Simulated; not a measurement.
# BaCrC2O6, r2SCAN: a self-consistent calculation at fixed positions

Program: an electronic-structure code (development build), plane waves with its own PAW datasets. The cell is a known structure type with other elements put in, at an estimated volume. It was generated, and needn't be a real material.

## Input

Lengths are in Å, energies in eV and positions fractional. Keys for the starting density, mixing and convergence are left out.

```yaml
crystal:
  lattice:
    - [4.9906, 0.0, 0.0]
    - [-2.4953, 4.321987, 0.0]
    - [-2.4953, 1.440659, 5.560585]
  atoms:
    - { symbol: Ba, position: [0.0, 0.0, 0.0] }
    - { symbol: Cr, position: [0.5, 0.5, 0.5] }
    - { symbol: C, position: [0.242, 0.758, 0.726] }
    - { symbol: C, position: [0.758, 0.242, 0.274] }
    - { symbol: O, position: [0.441, 0.669, 0.726] }
    - { symbol: O, position: [0.331, 0.046, 0.726] }
    - { symbol: O, position: [0.954, 0.559, 0.726] }
    - { symbol: O, position: [0.669, 0.441, 0.274] }
    - { symbol: O, position: [0.046, 0.331, 0.274] }
    - { symbol: O, position: [0.559, 0.954, 0.274] }
kpoints:
  mp_grid: { grid: [4, 4, 3], shift: [0.0, 0.0, 0.5] }
magnetization:
  spin_polarized: true
  magnetic_field: 2.36
scf:
  occupations: { method: fermi_dirac }
hamiltonian:
  pseudopotentials: { kind: paw }
  xc: r2scan
basis:
  ecutwfc: 500
```

## Result

- Free energy: -13266.1923 eV per cell, -1326.6192 eV per atom (its zero depends on the PAW datasets)
- Energy extrapolated to zero smearing: -13266.1612 eV per cell
- Valence electrons: 68
- k-points at the start of the run: 17
- Spin: collinear
- Total spin moment of the cell: about 4.0 μB

Electrons near each atom are the smooth valence density's integral over a sphere (radii in Å: Ba 1.40, Cr 1.40, C 1.06, O 0.95). The spheres may overlap, only waves up to 11 Å⁻¹ are summed, and the values aren't ionic charges. The spin moments are the program's own, from other spheres that don't overlap.

| Atom | Electrons | Spin moment, μB |
|---|---|---|
| Ba 1 | 7.36 | 0.00 |
| Cr 2 | 13.41 | 3.14 |
| C 3 | 6.12 | 0.03 |
| C 4 | 6.12 | 0.03 |
| O 5 | 6.04 | 0.01 |
| O 6 | 6.04 | 0.01 |
| O 7 | 6.04 | 0.01 |
| O 8 | 6.04 | 0.01 |
| O 9 | 6.04 | 0.01 |
| O 10 | 6.04 | 0.01 |

Long-wave Fourier components of the smooth valence density, as its integral over the cell times exp(-iG·r), in electrons:

| h k l | d, Å | Re | Im |
|---|---|---|---|
| 0 0 1 | 5.561 | -11.1 | 0.00 |
| 0 1 0 | 4.184 | -10.1 | 0.00 |
| 1 -1 -1 | 4.184 | -10.1 | 0.00 |
| 1 0 0 | 4.184 | -10.1 | 0.00 |
| 0 1 1 | 3.837 | 1.81 | 0.00 |
| 1 0 -1 | 3.837 | 1.81 | 0.00 |
| 1 -1 0 | 3.837 | 1.81 | 0.00 |
| 0 1 -1 | 3.001 | 25.8 | 0.00 |
| 1 0 1 | 3.001 | 25.8 | 0.00 |
| 1 -1 -2 | 3.001 | 25.8 | 0.00 |
| 0 0 2 | 2.780 | -16.3 | 0.00 |
| 1 0 -2 | 2.641 | 0.80 | 0.00 |
| 0 1 2 | 2.641 | 0.80 | 0.00 |
| 1 -1 1 | 2.641 | 0.80 | 0.00 |

This state isn't known to be the ground state.
